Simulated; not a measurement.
# PdOs3, PBE: a self-consistent calculation at fixed positions

Program: an electronic-structure code (development build), plane waves with its own PAW datasets. The cell is a known structure type with other elements put in, at an estimated volume. It was generated, and needn't be a real material.

## Input

Lengths are in Å, energies in eV and positions fractional. Keys for the starting density, mixing and convergence are left out.

```yaml
crystal:
  lattice:
    - [3.712193, 0.0, 0.0]
    - [0.0, 3.712193, 0.0]
    - [0.0, 0.0, 3.712193]
  atoms:
    - { symbol: Pd, position: [0.0, 0.0, 0.0] }
    - { symbol: Os, position: [0.0, 0.5, 0.5] }
    - { symbol: Os, position: [0.5, 0.0, 0.5] }
    - { symbol: Os, position: [0.5, 0.5, 0.0] }
kpoints:
  mp_grid: { grid: [5, 5, 5], shift: [0.0, 0.0, 0.0] }
magnetization:
  spin_polarized: false
scf:
  occupations: { method: fermi_dirac }
  lower_state_search: "off"
hamiltonian:
  pseudopotentials: { kind: paw }
  xc: pbe
basis:
  ecutwfc: 420
```

## Result

- Free energy: -41124.2374 eV per cell, -10281.0593 eV per atom (its zero depends on the PAW datasets)
- Energy extrapolated to zero smearing: -41124.2015 eV per cell
- Valence electrons: 66
- k-points at the start of the run: 10
- Spin: not polarised

Electrons near each atom are the smooth valence density's integral over a sphere (radii in Å: Pd 1.40, Os 1.40). The spheres may overlap, only waves up to 11 Å⁻¹ are summed, and the values aren't ionic charges.

| Atom | Electrons |
|---|---|
| Pd 1 | 18.13 |
| Os 2 | 15.45 |
| Os 3 | 15.45 |
| Os 4 | 15.45 |

Long-wave Fourier components of the smooth valence density, as its integral over the cell times exp(-iG·r), in electrons:

| h k l | d, Å | Re | Im |
|---|---|---|---|
| 0 0 1 | 3.712 | 2.44 | 0.00 |
| 0 1 0 | 3.712 | 2.44 | 0.00 |
| 1 0 0 | 3.712 | 2.44 | 0.00 |
| 0 1 1 | 2.625 | 2.50 | 0.00 |
| 0 1 -1 | 2.625 | 2.50 | 0.00 |
| 1 0 1 | 2.625 | 2.50 | 0.00 |
| 1 0 -1 | 2.625 | 2.50 | 0.00 |
| 1 1 0 | 2.625 | 2.50 | 0.00 |
| 1 -1 0 | 2.625 | 2.50 | 0.00 |
| 1 1 1 | 2.143 | 25.3 | 0.00 |
| 1 1 -1 | 2.143 | 25.3 | 0.00 |
| 1 -1 1 | 2.143 | 25.3 | 0.00 |
| 1 -1 -1 | 2.143 | 25.3 | 0.00 |
| 0 0 2 | 1.856 | 19.6 | 0.00 |

This state isn't known to be the ground state.
